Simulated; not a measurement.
# CH4, PBE: a self-consistent calculation at fixed positions

Program: an electronic-structure code (development build), plane waves with its own PAW datasets. The system is an isolated atom, molecule or cluster in a periodic box.

## Input

Lengths are in Å, energies in eV and positions fractional. Keys for the starting density, mixing and convergence are left out.

```yaml
crystal:
  lattice:
    - [9.041788, 0.0, 0.0]
    - [0.0, 9.170855, 0.0]
    - [0.0, 0.0, 9.117696]
  atoms:
    - { symbol: C, position: [0.536109221, 0.504189857, 0.522029812] }
    - { symbol: H, position: [0.558625473, 0.408579645, 0.589038195] }
    - { symbol: H, position: [0.414411918, 0.520705175, 0.530664385] }
    - { symbol: H, position: [0.585588082, 0.591420355, 0.560837778] }
    - { symbol: H, position: [0.566692502, 0.47392974, 0.410961805] }
kpoints:
  mp_grid: { grid: [1, 1, 1], shift: [0.0, 0.0, 0.0] }
magnetization:
  spin_polarized: false
scf:
  occupations: { method: fermi_dirac }
  lower_state_search: "off"
hamiltonian:
  pseudopotentials: { kind: paw }
  xc: pbe
basis:
  ecutwfc: 420
```

## Result

- Free energy: -315.4187 eV per cell, -63.0837 eV per atom (its zero depends on the PAW datasets)
- Energy extrapolated to zero smearing: -315.4187 eV per cell
- Valence electrons: 8
- k-points at the start of the run: 1
- Spin: not polarised

Electrons near each atom are the smooth valence density's integral over a sphere (radii in Å: C 1.06, H 0.66). The spheres may overlap, only waves up to 11 Å⁻¹ are summed, and the values aren't ionic charges.

| Atom | Electrons |
|---|---|
| C 1 | 4.71 |
| H 2 | 0.88 |
| H 3 | 0.84 |
| H 4 | 1.02 |
| H 5 | 0.87 |

Long-wave Fourier components of the smooth valence density, as its integral over the cell times exp(-iG·r), in electrons:

| h k l | d, Å | Re | Im |
|---|---|---|---|
| 0 1 0 | 9.171 | -7.28 | 0.07 |
| 0 0 1 | 9.118 | -7.19 | 1.05 |
| 1 0 0 | 9.042 | -7.08 | 1.57 |
| 0 1 1 | 6.466 | 6.54 | -1.01 |
| 0 1 -1 | 6.466 | 6.59 | 0.77 |
| 1 1 0 | 6.439 | 6.48 | -1.41 |
| 1 -1 0 | 6.439 | 6.44 | -1.35 |
| 1 0 1 | 6.420 | 6.20 | -2.29 |
| 1 0 -1 | 6.420 | 6.55 | -0.44 |
| 1 1 1 | 5.260 | -5.70 | 2.05 |
| 1 1 -1 | 5.260 | -5.97 | 0.51 |
| 1 -1 1 | 5.260 | -5.71 | 1.92 |
| 1 -1 -1 | 5.260 | -5.94 | 0.32 |
| 0 2 0 | 4.585 | 5.52 | -0.12 |

This state isn't known to be the ground state.
